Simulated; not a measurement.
# Cu4Si2Mg2S8, PBE: a self-consistent calculation at fixed positions

Program: an electronic-structure code (development build), plane waves with its own PAW datasets. The cell is strained, with displaced atoms. It was generated, and needn't be a real material.

## Input

Lengths are in Å, energies in eV and positions fractional. Keys for the starting density, mixing and convergence are left out.

```yaml
crystal:
  lattice:
    - [7.417673, -0.069234, 0.062545]
    - [-0.059027, 6.181102, -0.071399]
    - [0.0511, -0.068421, 6.113264]
  atoms:
    - { symbol: Cu, position: [0.254336, 0.162512, 0.480341] }
    - { symbol: Cu, position: [0.251818, 0.810829, 0.972672] }
    - { symbol: Cu, position: [0.738407, 0.178708, 0.483561] }
    - { symbol: Cu, position: [0.752895, 0.839595, 0.980082] }
    - { symbol: Si, position: [0.00561, 0.291211, 0.005509] }
    - { symbol: Si, position: [0.494557, 0.665012, 0.50016] }
    - { symbol: Mg, position: [0.01346, 0.652376, 0.489159] }
    - { symbol: Mg, position: [0.503929, 0.33137, 0.005514] }
    - { symbol: S, position: [0.237946, 0.176358, 0.105424] }
    - { symbol: S, position: [0.274082, 0.847577, 0.629257] }
    - { symbol: S, position: [0.774208, 0.148877, 0.122158] }
    - { symbol: S, position: [0.727162, 0.83745, 0.622924] }
    - { symbol: S, position: [0.015686, 0.313066, 0.649055] }
    - { symbol: S, position: [0.50517, 0.701885, 0.156719] }
    - { symbol: S, position: [0.01906, 0.626105, 0.100079] }
    - { symbol: S, position: [0.489911, 0.349223, 0.625048] }
kpoints:
  mp_grid: { grid: [3, 3, 3], shift: [0.0, 0.5, 0.0] }
magnetization:
  spin_polarized: false
scf:
  occupations: { method: fermi_dirac }
  lower_state_search: "off"
hamiltonian:
  pseudopotentials: { kind: paw }
  xc: pbe
basis:
  ecutwfc: 420
```

## Result

- Free energy: -38846.1361 eV per cell, -2427.8835 eV per atom (its zero depends on the PAW datasets)
- Energy extrapolated to zero smearing: -38846.1361 eV per cell
- Valence electrons: 152
- k-points at the start of the run: 14
- Spin: not polarised

Electrons near each atom are the smooth valence density's integral over a sphere (radii in Å: Cu 1.40, Si 1.40, Mg 1.40, S 1.32). The spheres may overlap, only waves up to 11 Å⁻¹ are summed, and the values aren't ionic charges.

| Atom | Electrons |
|---|---|
| Cu 1 | 18.99 |
| Cu 2 | 19.00 |
| Cu 3 | 18.79 |
| Cu 4 | 19.00 |
| Si 5 | 4.38 |
| Si 6 | 4.12 |
| Mg 7 | 9.19 |
| Mg 8 | 9.29 |
| S 9 | 5.74 |
| S 10 | 5.76 |
| S 11 | 5.82 |
| S 12 | 5.61 |
| S 13 | 5.58 |
| S 14 | 5.60 |
| S 15 | 5.62 |
| S 16 | 5.65 |

Long-wave Fourier components of the smooth valence density, as its integral over the cell times exp(-iG·r), in electrons:

| h k l | d, Å | Re | Im |
|---|---|---|---|
| 1 0 0 | 7.416 | -2.07 | -2.16 |
| 0 1 0 | 6.179 | 22.0 | -0.86 |
| 0 0 1 | 6.111 | 0.62 | 1.28 |
| 1 -1 0 | 4.791 | -3.85 | -5.35 |
| 1 0 1 | 4.755 | -5.83 | 0.39 |
| 1 1 0 | 4.704 | 0.06 | 10.6 |
| 1 0 -1 | 4.679 | -8.23 | 0.88 |
| 0 1 -1 | 4.395 | 6.44 | 38.5 |
| 0 1 1 | 4.297 | -6.53 | 40.3 |
| 1 -1 1 | 3.823 | 6.38 | 4.78 |
| 1 1 -1 | 3.740 | 6.15 | 2.03 |
| 1 -1 -1 | 3.720 | 6.21 | 4.78 |
| 1 1 1 | 3.716 | 7.00 | 4.00 |
| 2 0 0 | 3.708 | -44.4 | -2.91 |

This state isn't known to be the ground state.
